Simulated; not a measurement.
# RuNaH2, HSE06: a self-consistent calculation at fixed positions

Program: an electronic-structure code (development build), plane waves with its own PAW datasets. The cell is a known structure type with other elements put in, at an estimated volume. It was generated, and needn't be a real material.

## Input

Lengths are in Å, energies in eV and positions fractional. Keys for the starting density, mixing and convergence are left out.

```yaml
crystal:
  lattice:
    - [1.47784868, 2.5597084, 0.0]
    - [-1.47784868, 2.5597084, 0.0]
    - [0.0, -1.70646861, 5.38342538]
  atoms:
    - { symbol: Ru, position: [0.5, 0.5, 0.5], spin: 2.0 }
    - { symbol: Na, position: [0.0, 0.0, 0.0], spin: 0.0 }
    - { symbol: H, position: [0.235, 0.235, 0.705], spin: 0.0 }
    - { symbol: H, position: [0.765, 0.765, 0.295], spin: 0.0 }
kpoints:
  mp_grid: { grid: [7, 7, 4], shift: [0, 0, 0] }
magnetization:
  spin_polarized: true
scf:
  occupations: { method: cold, width: 0.0375 }
hamiltonian:
  pseudopotentials: { kind: paw }
  xc: hse06
basis:
  ecutwfc: 420
```

## Result

- Free energy: -7398.2740 eV per cell, -1849.5685 eV per atom (its zero depends on the PAW datasets)
- Energy extrapolated to zero smearing: -7398.2739 eV per cell
- Valence electrons: 27
- k-points at the start of the run: 60
- Spin: collinear
- Total spin moment of the cell: about 0.3 μB

Electrons near each atom are the smooth valence density's integral over a sphere (radii in Å: Ru 1.40, Na 1.40, H 0.66). The spheres may overlap, only waves up to 11 Å⁻¹ are summed, and the values aren't ionic charges. The spin moments are the program's own, from other spheres that don't overlap.

| Atom | Electrons | Spin moment, μB |
|---|---|---|
| Ru 1 | 15.03 | 0.23 |
| Na 2 | 8.43 | 0.00 |
| H 3 | 0.63 | -0.01 |
| H 4 | 0.63 | -0.01 |

Long-wave Fourier components of the smooth valence density, as its integral over the cell times exp(-iG·r), in electrons:

| h k l | d, Å | Re | Im |
|---|---|---|---|
| 0 0 1 | 5.383 | -6.14 | 0.00 |
| 0 0 2 | 2.692 | 13.7 | 0.00 |
| 0 1 0 | 2.528 | -1.82 | 0.00 |
| 1 0 0 | 2.528 | -1.82 | 0.00 |
| 1 1 -1 | 2.528 | -1.77 | 0.00 |
| 0 1 -1 | 2.440 | 12.8 | 0.00 |
| 1 0 -1 | 2.440 | 12.8 | 0.00 |
| 1 1 0 | 2.440 | 12.8 | 0.00 |
| 0 1 1 | 2.162 | 13.0 | 0.00 |
| 1 0 1 | 2.162 | 13.0 | 0.00 |
| 1 1 -2 | 2.162 | 12.9 | 0.00 |
| 0 1 -2 | 2.006 | -0.09 | 0.00 |
| 1 0 -2 | 2.006 | -0.09 | 0.00 |
| 1 1 1 | 2.006 | -0.11 | 0.00 |

This state isn't known to be the ground state.
